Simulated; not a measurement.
# CoFe, PBE: a self-consistent calculation at fixed positions

Program: an electronic-structure code (development build), plane waves with its own PAW datasets. The cell matches entry 9004229 of the Crystallography Open Database, at 1.001 times its volume per atom.

## Input

Lengths are in Å, energies in eV and positions fractional. Keys for the starting density, mixing and convergence are left out.

```yaml
crystal:
  lattice:
    - [2.857872, 0.0, 0.0]
    - [0.0, 2.857872, 0.0]
    - [0.0, 0.0, 2.857872]
  atoms:
    - { symbol: Co, position: [0.0, 0.0, 0.0] }
    - { symbol: Fe, position: [0.5, 0.5, 0.5] }
kpoints:
  mp_grid: { grid: [6, 6, 6], shift: [0.0, 0.0, 0.0] }
magnetization:
  spin_polarized: false
scf:
  occupations: { method: fermi_dirac }
  lower_state_search: "off"
hamiltonian:
  pseudopotentials: { kind: paw }
  xc: pbe
basis:
  ecutwfc: 420
```

## Result

- Free energy: -9605.6434 eV per cell, -4802.8217 eV per atom (its zero depends on the PAW datasets)
- Energy extrapolated to zero smearing: -9605.5256 eV per cell
- Valence electrons: 33
- k-points at the start of the run: 20
- Spin: not polarised

Electrons near each atom are the smooth valence density's integral over a sphere (radii in Å: Co 1.39, Fe 1.40). The spheres may overlap, only waves up to 11 Å⁻¹ are summed, and the values aren't ionic charges.

| Atom | Electrons |
|---|---|
| Co 1 | 16.82 |
| Fe 2 | 15.80 |

Long-wave Fourier components of the smooth valence density, as its integral over the cell times exp(-iG·r), in electrons:

| h k l | d, Å | Re | Im |
|---|---|---|---|
| 0 0 1 | 2.858 | 1.17 | 0.00 |
| 0 1 0 | 2.858 | 1.17 | 0.00 |
| 1 0 0 | 2.858 | 1.17 | 0.00 |
| 0 1 1 | 2.021 | 18.0 | 0.00 |
| 0 1 -1 | 2.021 | 18.0 | 0.00 |
| 1 0 1 | 2.021 | 18.0 | 0.00 |
| 1 0 -1 | 2.021 | 18.0 | 0.00 |
| 1 1 0 | 2.021 | 18.0 | 0.00 |
| 1 -1 0 | 2.021 | 18.0 | 0.00 |
| 1 1 1 | 1.650 | 1.15 | 0.00 |
| 1 1 -1 | 1.650 | 1.15 | 0.00 |
| 1 -1 1 | 1.650 | 1.15 | 0.00 |
| 1 -1 -1 | 1.650 | 1.15 | 0.00 |
| 0 0 2 | 1.429 | 12.1 | 0.00 |

This state isn't known to be the ground state.
